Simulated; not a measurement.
# Zn16O15, r2SCAN: a self-consistent calculation at fixed positions

Program: an electronic-structure code (development build), plane waves with its own PAW datasets. The cell is a crystal's, with a point defect. It was generated, and needn't be a real material.

## Input

Lengths are in Å, energies in eV and positions fractional. Keys for the starting density, mixing and convergence are left out.

```yaml
crystal:
  lattice:
    - [6.50711703, 0.0, 0.0]
    - [-3.25355851, 5.63532865, 0.0]
    - [0.0, 0.0, 10.508994]
  atoms:
    - { symbol: Zn, position: [0.166666667, 0.833333333, 0.0] }
    - { symbol: Zn, position: [0.166666667, 0.833333333, 0.5] }
    - { symbol: Zn, position: [0.164949887, 0.332474944, 0.999688405], spin: 0.25 }
    - { symbol: Zn, position: [0.166666667, 0.333333333, 0.5] }
    - { symbol: Zn, position: [0.667525056, 0.835050113, 0.999688405], spin: 0.25 }
    - { symbol: Zn, position: [0.666666667, 0.833333333, 0.5] }
    - { symbol: Zn, position: [0.667525056, 0.332474944, 0.999688405], spin: 0.25 }
    - { symbol: Zn, position: [0.666666667, 0.333333333, 0.5] }
    - { symbol: Zn, position: [0.333333333, 0.666666667, 0.25] }
    - { symbol: Zn, position: [0.333333333, 0.666666667, 0.75] }
    - { symbol: Zn, position: [0.333333333, 0.166666667, 0.25] }
    - { symbol: Zn, position: [0.333333333, 0.166666667, 0.75] }
    - { symbol: Zn, position: [0.833333333, 0.666666667, 0.25] }
    - { symbol: Zn, position: [0.833333333, 0.666666667, 0.75] }
    - { symbol: Zn, position: [0.833333333, 0.166666667, 0.25] }
    - { symbol: Zn, position: [0.833333333, 0.166666667, 0.750971907], spin: 0.25 }
    - { symbol: O, position: [0.166666667, 0.833333333, 0.1895] }
    - { symbol: O, position: [0.166666667, 0.833333333, 0.6895] }
    - { symbol: O, position: [0.166666667, 0.333333333, 0.1895] }
    - { symbol: O, position: [0.166666667, 0.333333333, 0.6895] }
    - { symbol: O, position: [0.666666667, 0.833333333, 0.1895] }
    - { symbol: O, position: [0.666666667, 0.833333333, 0.6895] }
    - { symbol: O, position: [0.666666667, 0.333333333, 0.1895] }
    - { symbol: O, position: [0.666666667, 0.333333333, 0.6895] }
    - { symbol: O, position: [0.333333333, 0.666666667, 0.4395] }
    - { symbol: O, position: [0.333333333, 0.666666667, 0.9395] }
    - { symbol: O, position: [0.333333333, 0.166666667, 0.4395] }
    - { symbol: O, position: [0.333333333, 0.166666667, 0.9395] }
    - { symbol: O, position: [0.833333333, 0.666666667, 0.4395] }
    - { symbol: O, position: [0.833333333, 0.666666667, 0.9395] }
    - { symbol: O, position: [0.833333333, 0.166666667, 0.4395] }
kpoints:
  mp_grid: { grid: [3, 3, 2], shift: [0.0, 0.0, 0.0] }
magnetization:
  spin_polarized: true
scf:
  occupations: { method: gaussian, width: 0.03 }
hamiltonian:
  pseudopotentials: { kind: paw }
  xc: r2scan
basis:
  ecutwfc: 500
total_charge: 1
```

## Result

- Free energy: -61755.5449 eV per cell, -1992.1144 eV per atom (its zero depends on the PAW datasets)
- Energy extrapolated to zero smearing: -61755.5445 eV per cell
- Valence electrons: 281
- k-points at the start of the run: 6
- Spin: collinear

Electrons near each atom are the smooth valence density's integral over a sphere (radii in Å: Zn 1.40, O 0.95). The spheres may overlap, only waves up to 11 Å⁻¹ are summed, and the values aren't ionic charges. The spin moments are the program's own, from other spheres that don't overlap.

| Atom | Electrons | Spin moment, μB |
|---|---|---|
| Zn 1 | 11.75 | 0.00 |
| Zn 2 | 11.75 | 0.00 |
| Zn 3 | 11.47 | 0.02 |
| Zn 4 | 11.75 | 0.00 |
| Zn 5 | 11.47 | 0.02 |
| Zn 6 | 11.75 | 0.00 |
| Zn 7 | 11.47 | 0.02 |
| Zn 8 | 11.75 | 0.00 |
| Zn 9 | 11.75 | 0.00 |
| Zn 10 | 11.76 | 0.00 |
| Zn 11 | 11.75 | 0.00 |
| Zn 12 | 11.76 | 0.00 |
| Zn 13 | 11.75 | 0.00 |
| Zn 14 | 11.76 | 0.00 |
| Zn 15 | 11.75 | 0.00 |
| Zn 16 | 11.49 | 0.01 |
| O 17 | 5.73 | 0.01 |
| O 18 | 5.73 | 0.00 |
| O 19 | 5.72 | 0.03 |
| O 20 | 5.72 | 0.03 |
| O 21 | 5.72 | 0.03 |
| O 22 | 5.72 | 0.03 |
| O 23 | 5.72 | 0.03 |
| O 24 | 5.72 | 0.03 |
| O 25 | 5.73 | 0.01 |
| O 26 | 5.72 | 0.03 |
| O 27 | 5.73 | 0.01 |
| O 28 | 5.72 | 0.03 |
| O 29 | 5.73 | 0.01 |
| O 30 | 5.72 | 0.03 |
| O 31 | 5.73 | 0.00 |

Long-wave Fourier components of the smooth valence density, as its integral over the cell times exp(-iG·r), in electrons:

| h k l | d, Å | Re | Im |
|---|---|---|---|
| 0 0 1 | 10.509 | -5.54 | -2.17 |
| 0 1 0 | 5.635 | -2.58 | 4.83 |
| 1 0 0 | 5.635 | -2.58 | -4.83 |
| 1 -1 0 | 5.635 | 2.58 | -4.83 |
| 0 0 2 | 5.255 | -4.10 | -3.59 |
| 0 1 1 | 4.966 | -4.09 | 3.23 |
| 0 1 -1 | 4.966 | -0.54 | 5.32 |
| 1 0 1 | 4.966 | -0.54 | -5.32 |
| 1 0 -1 | 4.966 | -4.09 | -3.23 |
| 1 -1 1 | 4.966 | 4.09 | -3.23 |
| 1 -1 -1 | 4.966 | 0.54 | -5.32 |
| 0 1 2 | 3.843 | -4.54 | 1.34 |
| 0 1 -2 | 3.843 | 1.24 | 4.83 |
| 1 0 2 | 3.843 | 1.24 | -4.83 |

This state isn't known to be the ground state.
